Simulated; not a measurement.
# O2Pa2Br6, a composed functional: a self-consistent calculation at fixed positions

Program: an electronic-structure code (development build), plane waves with its own PAW datasets. The cell is strained, with displaced atoms. It was generated, and needn't be a real material.

## Input

Lengths are in Å, energies in eV and positions fractional. Keys for the starting density, mixing and convergence are left out.

```yaml
crystal:
  lattice:
    - [-0.080922, 4.074943, 0.063333]
    - [8.633428, -2.214231, -0.174981]
    - [3.953118, -0.218201, -8.600647]
  atoms:
    - { symbol: O, position: [0.757183, 0.471319, 0.56691] }
    - { symbol: O, position: [0.289055, 0.547809, 0.421455] }
    - { symbol: Pa, position: [0.172213, 0.371605, 0.690375] }
    - { symbol: Pa, position: [0.793469, 0.610555, 0.320706] }
    - { symbol: Br, position: [0.309975, 0.664433, 0.741705] }
    - { symbol: Br, position: [0.636826, 0.334201, 0.240814] }
    - { symbol: Br, position: [0.60375, 0.228056, 0.93821] }
    - { symbol: Br, position: [0.381725, 0.765444, 0.084137] }
    - { symbol: Br, position: [0.020537, 0.082048, 0.642032] }
    - { symbol: Br, position: [0.982852, 0.888735, 0.346934] }
kpoints:
  mp_grid: { grid: [5, 3, 2], shift: [0.5, 0.0, 0.5] }
magnetization:
  spin_polarized: false
scf:
  occupations: { method: cold, width: 0.0286 }
  lower_state_search: "off"
hamiltonian:
  pseudopotentials: { kind: paw }
  xc:
    exchange: { pbe: { weight: 1.0, kappa: 0.759, mu: 0.1873 } }
    correlation: lda
basis:
  ecutwfc: 420
```

## Result

- Free energy: -45367.2061 eV per cell, -4536.7206 eV per atom (its zero depends on the PAW datasets)
- Energy extrapolated to zero smearing: -45367.2061 eV per cell
- Valence electrons: 80
- k-points at the start of the run: 15
- Spin: not polarised

Electrons near each atom are the smooth valence density's integral over a sphere (radii in Å: O 0.95, Pa 1.40, Br 1.40). The spheres may overlap, only waves up to 11 Å⁻¹ are summed, and the values aren't ionic charges.

| Atom | Electrons |
|---|---|
| O 1 | 5.81 |
| O 2 | 5.79 |
| Pa 3 | 9.65 |
| Pa 4 | 9.93 |
| Br 5 | 6.06 |
| Br 6 | 6.08 |
| Br 7 | 6.09 |
| Br 8 | 6.15 |
| Br 9 | 6.07 |
| Br 10 | 6.21 |

Long-wave Fourier components of the smooth valence density, as its integral over the cell times exp(-iG·r), in electrons:

| h k l | d, Å | Re | Im |
|---|---|---|---|
| 0 0 1 | 8.530 | -15.6 | -1.23 |
| 0 1 0 | 7.746 | -21.7 | 0.79 |
| 0 1 1 | 7.595 | 26.3 | -0.79 |
| 0 1 -1 | 4.796 | -1.40 | -2.59 |
| 0 1 2 | 4.689 | -2.69 | -1.73 |
| 0 2 1 | 4.293 | -18.3 | 1.76 |
| 0 0 2 | 4.265 | -9.91 | -0.70 |
| 1 -1 0 | 3.960 | 0.81 | -1.20 |
| 1 0 0 | 3.915 | 1.60 | -0.37 |
| 0 2 0 | 3.873 | 0.74 | -0.87 |
| 1 -1 -1 | 3.802 | 4.28 | 1.43 |
| 0 2 2 | 3.798 | 10.9 | -1.31 |
| 1 0 1 | 3.670 | 0.37 | 2.57 |
| 1 0 -1 | 3.456 | -20.4 | -3.41 |

This state isn't known to be the ground state.
